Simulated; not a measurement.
# Sr2Y2Au2, PBE: a self-consistent calculation at fixed positions

Program: an electronic-structure code (development build), plane waves with its own PAW datasets. The cell is a known structure type with other elements put in, at an estimated volume. It was generated, and needn't be a real material.

## Input

Lengths are in Å, energies in eV and positions fractional. Keys for the starting density, mixing and convergence are left out.

```yaml
crystal:
  lattice:
    - [2.42005, 4.191649, 0.0]
    - [-2.42005, 4.191649, 0.0]
    - [0.0, 0.0, 7.69801]
  atoms:
    - { symbol: Sr, position: [0.6667, 0.6666, 0.47249] }
    - { symbol: Sr, position: [0.3334, 0.3333, 0.97249] }
    - { symbol: "Y", position: [0.0, 0.0, 0.2498] }
    - { symbol: "Y", position: [0.0, 0.0, 0.7498] }
    - { symbol: Au, position: [0.6667, 0.6666, 0.07] }
    - { symbol: Au, position: [0.3334, 0.3333, 0.57] }
kpoints:
  mp_grid: { grid: [4, 4, 3], shift: [0.0, 0.0, 0.0] }
magnetization:
  spin_polarized: false
scf:
  occupations: { method: fermi_dirac, width: 0.0316 }
  lower_state_search: "off"
hamiltonian:
  pseudopotentials: { kind: paw }
  xc: pbe
basis:
  ecutwfc: 420
```

## Result

- Free energy: -41085.2582 eV per cell, -6847.5430 eV per atom (its zero depends on the PAW datasets)
- Energy extrapolated to zero smearing: -41085.2462 eV per cell
- Valence electrons: 80
- k-points at the start of the run: 17
- Spin: not polarised

Electrons near each atom are the smooth valence density's integral over a sphere (radii in Å: Sr 1.40, Y 1.40, Au 1.40). The spheres may overlap, only waves up to 11 Å⁻¹ are summed, and the values aren't ionic charges.

| Atom | Electrons |
|---|---|
| Sr 1 | 8.28 |
| Sr 2 | 8.28 |
| Y 3 | 8.85 |
| Y 4 | 8.85 |
| Au 5 | 17.95 |
| Au 6 | 17.95 |

Long-wave Fourier components of the smooth valence density, as its integral over the cell times exp(-iG·r), in electrons:

| h k l | d, Å | Re | Im |
|---|---|---|---|
| 0 1 0 | 4.192 | -6.86 | -0.01 |
| 1 0 0 | 4.192 | -6.86 | 0.01 |
| 1 1 0 | 4.192 | -6.84 | 0.00 |
| 0 0 2 | 3.849 | 16.0 | -17.7 |
| 0 1 1 | 3.681 | 11.8 | 11.7 |
| 0 1 -1 | 3.681 | -11.8 | 11.7 |
| 1 0 1 | 3.681 | 11.8 | 11.7 |
| 1 0 -1 | 3.681 | -11.8 | 11.7 |
| 1 1 1 | 3.681 | -11.8 | -11.7 |
| 1 1 -1 | 3.681 | 11.8 | -11.7 |
| 0 1 2 | 2.835 | -20.7 | 7.01 |
| 0 1 -2 | 2.835 | -20.7 | -7.02 |
| 1 0 2 | 2.835 | -20.7 | 7.02 |
| 1 0 -2 | 2.835 | -20.7 | -7.01 |

This state isn't known to be the ground state.
